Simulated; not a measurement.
# Ag4In2, PBEsol: a self-consistent calculation at fixed positions

Program: an electronic-structure code (development build), plane waves with its own PAW datasets. The cell is a known structure type with other elements put in, at an estimated volume. It was generated, and needn't be a real material.

## Input

Lengths are in Å, energies in eV and positions fractional. Keys for the starting density, mixing and convergence are left out.

```yaml
crystal:
  lattice:
    - [2.289717, 3.965903, 0.0]
    - [-2.289717, 3.965903, 0.0]
    - [0.0, 0.0, 5.580249]
  atoms:
    - { symbol: Ag, position: [0.3333, 0.3334, 0.25] }
    - { symbol: Ag, position: [0.6666, 0.6667, 0.75] }
    - { symbol: Ag, position: [0.0, 0.0, 0.0] }
    - { symbol: Ag, position: [0.0, 0.0, 0.5] }
    - { symbol: In, position: [0.3333, 0.3334, 0.75] }
    - { symbol: In, position: [0.6666, 0.6667, 0.25] }
kpoints:
  mp_grid: { grid: [5, 5, 3], shift: [0.0, 0.0, 0.5] }
magnetization:
  spin_polarized: false
scf:
  occupations: { method: fermi_dirac }
  lower_state_search: "off"
hamiltonian:
  pseudopotentials: { kind: paw }
  xc: pbesol
basis:
  ecutwfc: 420
```

## Result

- Free energy: -41139.6003 eV per cell, -6856.6000 eV per atom (its zero depends on the PAW datasets)
- Energy extrapolated to zero smearing: -41139.5715 eV per cell
- Valence electrons: 102
- k-points at the start of the run: 18
- Spin: not polarised

Electrons near each atom are the smooth valence density's integral over a sphere (radii in Å: Ag 1.40, In 1.40). The spheres may overlap, only waves up to 11 Å⁻¹ are summed, and the values aren't ionic charges.

| Atom | Electrons |
|---|---|
| Ag 1 | 18.31 |
| Ag 2 | 18.31 |
| Ag 3 | 18.16 |
| Ag 4 | 18.16 |
| In 5 | 11.67 |
| In 6 | 11.67 |

Long-wave Fourier components of the smooth valence density, as its integral over the cell times exp(-iG·r), in electrons:

| h k l | d, Å | Re | Im |
|---|---|---|---|
| 0 1 0 | 3.966 | 5.61 | 0.01 |
| 1 0 0 | 3.966 | 5.61 | -0.01 |
| 1 1 0 | 3.966 | 5.62 | 0.00 |
| 0 1 1 | 3.233 | -9.07 | 0.00 |
| 0 1 -1 | 3.233 | 9.07 | 0.00 |
| 1 0 1 | 3.233 | -9.07 | 0.00 |
| 1 0 -1 | 3.233 | 9.07 | 0.00 |
| 1 1 1 | 3.233 | 9.07 | 0.00 |
| 1 1 -1 | 3.233 | -9.07 | 0.00 |
| 0 0 2 | 2.790 | -14.1 | 0.00 |
| 1 -1 0 | 2.290 | 50.6 | 0.02 |
| 1 2 0 | 2.290 | 50.6 | -0.01 |
| 2 1 0 | 2.290 | 50.6 | 0.01 |
| 0 1 2 | 2.282 | 35.0 | 0.00 |

This state isn't known to be the ground state.
